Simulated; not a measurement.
# Y4Fe2F2O6, r2SCAN +U: a self-consistent calculation at fixed positions

Program: an electronic-structure code (development build), plane waves with its own PAW datasets. The cell is a known structure type with other elements put in, at an estimated volume. It was generated, and needn't be a real material.

## Input

Lengths are in Å, energies in eV and positions fractional. Keys for the starting density, mixing and convergence are left out.

```yaml
crystal:
  lattice:
    - [3.745712, 0.0, 0.0]
    - [0.0, 3.745712, 0.0]
    - [0.0, 0.0, 12.763375]
  atoms:
    - { symbol: "Y", position: [0.25, 0.25, 0.1219] }
    - { symbol: "Y", position: [0.75, 0.75, 0.8781] }
    - { symbol: "Y", position: [0.25, 0.25, 0.39498] }
    - { symbol: "Y", position: [0.75, 0.75, 0.60502] }
    - { symbol: Fe, position: [0.75, 0.75, 0.27216] }
    - { symbol: Fe, position: [0.25, 0.25, 0.72784] }
    - { symbol: F, position: [0.75, 0.75, 0.0674] }
    - { symbol: F, position: [0.25, 0.25, 0.9326] }
    - { symbol: O, position: [0.25, 0.75, 0.2461] }
    - { symbol: O, position: [0.75, 0.25, 0.2461] }
    - { symbol: O, position: [0.75, 0.25, 0.7539] }
    - { symbol: O, position: [0.25, 0.75, 0.7539] }
    - { symbol: O, position: [0.75, 0.75, 0.4188] }
    - { symbol: O, position: [0.25, 0.25, 0.5812] }
kpoints:
  mp_grid: { grid: [5, 5, 2], shift: [0.0, 0.0, 0.0] }
magnetization:
  spin_polarized: false
scf:
  occupations: { method: fermi_dirac }
  lower_state_search: "off"
hamiltonian:
  pseudopotentials: { kind: paw }
  xc: r2scan
  hubbard:
    projectors: all-electron-ortho-atomic
    sites: [{ species: Fe, l: d, u_eff: 1.81 }]
basis:
  ecutwfc: 500
```

## Result

- Free energy: -29454.1804 eV per cell, -2103.8700 eV per atom (its zero depends on the PAW datasets)
- Energy extrapolated to zero smearing: -29454.1069 eV per cell
- Valence electrons: 126
- k-points at the start of the run: 12
- Spin: not polarised

Electrons near each atom are the smooth valence density's integral over a sphere (radii in Å: Y 1.40, Fe 1.40, F 0.96, O 0.95). The spheres may overlap, only waves up to 11 Å⁻¹ are summed, and the values aren't ionic charges.

| Atom | Electrons |
|---|---|
| Y 1 | 8.77 |
| Y 2 | 8.77 |
| Y 3 | 8.73 |
| Y 4 | 8.73 |
| Fe 5 | 17.03 |
| Fe 6 | 17.03 |
| F 7 | 6.71 |
| F 8 | 6.71 |
| O 9 | 5.80 |
| O 10 | 5.80 |
| O 11 | 5.80 |
| O 12 | 5.80 |
| O 13 | 5.70 |
| O 14 | 5.70 |

Eigenvalues of the Hubbard occupation matrices (for one spin):

- Fe 5 3d: 0.22 0.23 0.95 0.95 0.97
- Fe 6 3d: 0.22 0.23 0.95 0.95 0.97

Long-wave Fourier components of the smooth valence density, as its integral over the cell times exp(-iG·r), in electrons:

| h k l | d, Å | Re | Im |
|---|---|---|---|
| 0 0 1 | 12.763 | -2.98 | 0.00 |
| 0 0 2 | 6.382 | -31.2 | 0.00 |
| 0 0 3 | 4.255 | 8.64 | 0.00 |
| 0 1 1 | 3.594 | 18.1 | 0.00 |
| 0 1 -1 | 3.594 | -18.1 | 0.00 |
| 1 0 1 | 3.594 | 18.1 | 0.00 |
| 1 0 -1 | 3.594 | -18.1 | 0.00 |
| 0 1 2 | 3.230 | -6.55 | 0.00 |
| 0 1 -2 | 3.230 | 6.55 | 0.00 |
| 1 0 2 | 3.230 | -6.55 | 0.00 |
| 1 0 -2 | 3.230 | 6.55 | 0.00 |
| 0 0 4 | 3.191 | 12.3 | 0.00 |
| 0 1 3 | 2.811 | -17.5 | 0.00 |
| 0 1 -3 | 2.811 | 17.5 | 0.00 |

This state isn't known to be the ground state.
